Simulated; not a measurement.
# Cd2Ir2Ba, r2SCANh: a self-consistent calculation at fixed positions

Program: an electronic-structure code (development build), plane waves with its own PAW datasets. The cell is a known structure type with other elements put in, at an estimated volume. It was generated, and needn't be a real material.

## Input

Lengths are in Å, energies in eV and positions fractional. Keys for the starting density, mixing and convergence are left out.

```yaml
crystal:
  lattice:
    - [0.0, 4.179812, 0.0]
    - [4.179812, 0.0, 0.0]
    - [2.089906, 2.089906, -6.658464]
  atoms:
    - { symbol: Cd, position: [0.3523, 0.3523, 0.2954] }
    - { symbol: Cd, position: [0.6477, 0.6477, 0.7046] }
    - { symbol: Ir, position: [0.75, 0.25, 0.5] }
    - { symbol: Ir, position: [0.25, 0.75, 0.5] }
    - { symbol: Ba, position: [0.0, 0.0, 0.0] }
kpoints:
  mp_grid: { grid: [3, 3, 2], shift: [0, 0, 0] }
magnetization:
  spin_polarized: false
scf:
  occupations: { method: fermi_dirac }
hamiltonian:
  pseudopotentials: { kind: paw }
  xc: r2scanh
basis:
  ecutwfc: 500
```

## Result

The hybrid ran on the mesh above. Its free energy and density were then corrected to a 5×5×3 mesh, by adding the change that an r2SCAN run showed between the two meshes.

- Free energy: -46392.3321 eV per cell, -9278.4664 eV per atom (its zero depends on the PAW datasets)
- Valence electrons: 84
- k-points at the start of the run: 8
- Spin: not polarised

Electrons near each atom are the smooth valence density's integral over a sphere (radii in Å: Cd 1.40, Ir 1.40, Ba 1.40). The spheres may overlap, only waves up to 11 Å⁻¹ are summed, and the values aren't ionic charges.

| Atom | Electrons |
|---|---|
| Cd 1 | 19.31 |
| Cd 2 | 19.31 |
| Ir 3 | 16.11 |
| Ir 4 | 16.11 |
| Ba 5 | 7.34 |

Long-wave Fourier components of the smooth valence density, as its integral over the cell times exp(-iG·r), in electrons:

| h k l | d, Å | Re | Im |
|---|---|---|---|
| 0 0 1 | 6.659 | -33.0 | 0.00 |
| 0 1 0 | 3.988 | -13.8 | 0.00 |
| 0 1 1 | 3.988 | -13.8 | 0.00 |
| 1 0 0 | 3.988 | -13.8 | 0.00 |
| 1 0 1 | 3.988 | -13.8 | 0.00 |
| 0 0 2 | 3.329 | 1.59 | 0.00 |
| 0 1 2 | 3.043 | 28.8 | 0.00 |
| 0 1 -1 | 3.043 | 28.8 | 0.00 |
| 1 0 2 | 3.043 | 28.8 | 0.00 |
| 1 0 -1 | 3.043 | 28.8 | 0.00 |
| 1 1 1 | 2.956 | 10.3 | 0.00 |
| 1 -1 0 | 2.956 | 10.3 | 0.00 |
| 1 1 0 | 2.701 | 13.6 | 0.00 |
| 1 1 2 | 2.701 | 13.6 | 0.00 |

This state isn't known to be the ground state.
